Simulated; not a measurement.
# Ce2H2Ge2Ti2, PBE: a self-consistent calculation at fixed positions

Program: an electronic-structure code (development build), plane waves with its own PAW datasets. The cell is a known structure type with other elements put in, at an estimated volume. It was generated, and needn't be a real material.

## Input

Lengths are in Å, energies in eV and positions fractional. Keys for the starting density, mixing and convergence are left out.

```yaml
crystal:
  lattice:
    - [4.07850888, 0.0, 0.0]
    - [0.0, 4.07850888, 0.0]
    - [0.0, 0.0, 7.80872945]
  atoms:
    - { symbol: Ce, position: [0.25, 0.25, 0.6709], spin: 1.0 }
    - { symbol: Ce, position: [0.75, 0.75, 0.3291], spin: -1.0 }
    - { symbol: H, position: [0.25, 0.75, 0.5] }
    - { symbol: H, position: [0.75, 0.25, 0.5] }
    - { symbol: Ge, position: [0.25, 0.25, 0.1643] }
    - { symbol: Ge, position: [0.75, 0.75, 0.8357] }
    - { symbol: Ti, position: [0.75, 0.25, 0.0], spin: 1.0 }
    - { symbol: Ti, position: [0.25, 0.75, 0.0], spin: -1.0 }
kpoints:
  mp_grid: { grid: [5, 5, 3], shift: [0.5, 0.5, 0.5] }
magnetization:
  spin_polarized: true
scf:
  occupations: { method: fermi_dirac }
hamiltonian:
  pseudopotentials: { kind: paw }
  xc: pbe
basis:
  ecutwfc: 420
```

## Result

- Free energy: -26775.6522 eV per cell, -3346.9565 eV per atom (its zero depends on the PAW datasets)
- Energy extrapolated to zero smearing: -26775.4254 eV per cell
- Valence electrons: 78
- k-points at the start of the run: 18
- Spin: collinear
- Total spin moment of the cell: about 0.0 μB

Electrons near each atom are the smooth valence density's integral over a sphere (radii in Å: Ce 1.40, H 0.66, Ge 1.40, Ti 1.40). The spheres may overlap, only waves up to 11 Å⁻¹ are summed, and the values aren't ionic charges. The spin moments are the program's own, from other spheres that don't overlap.

| Atom | Electrons | Spin moment, μB |
|---|---|---|
| Ce 1 | 9.34 | 0.49 |
| Ce 2 | 9.34 | -0.49 |
| H 3 | 0.65 | 0.00 |
| H 4 | 0.65 | 0.00 |
| Ge 5 | 13.53 | 0.01 |
| Ge 6 | 13.53 | -0.01 |
| Ti 7 | 11.38 | 0.00 |
| Ti 8 | 11.38 | 0.00 |

Long-wave Fourier components of the smooth valence density, as its integral over the cell times exp(-iG·r), in electrons:

| h k l | d, Å | Re | Im |
|---|---|---|---|
| 0 0 1 | 7.809 | 23.9 | 0.00 |
| 0 0 2 | 3.904 | 1.51 | 0.00 |
| 0 1 1 | 3.615 | -7.89 | 0.00 |
| 0 1 -1 | 3.615 | 7.89 | 0.00 |
| 1 0 1 | 3.615 | -7.89 | 0.00 |
| 1 0 -1 | 3.615 | 7.89 | 0.00 |
| 1 1 0 | 2.884 | -11.9 | 0.00 |
| 1 -1 0 | 2.884 | 11.9 | 0.00 |
| 0 1 2 | 2.820 | -23.3 | 0.00 |
| 0 1 -2 | 2.820 | 23.3 | 0.00 |
| 1 0 2 | 2.820 | -23.3 | 0.00 |
| 1 0 -2 | 2.820 | 23.3 | 0.00 |
| 1 1 1 | 2.705 | 6.24 | 0.00 |
| 1 1 -1 | 2.705 | 6.24 | 0.00 |

This state isn't known to be the ground state. An open f shell has many self-consistent states, and a run often ends in a higher one.
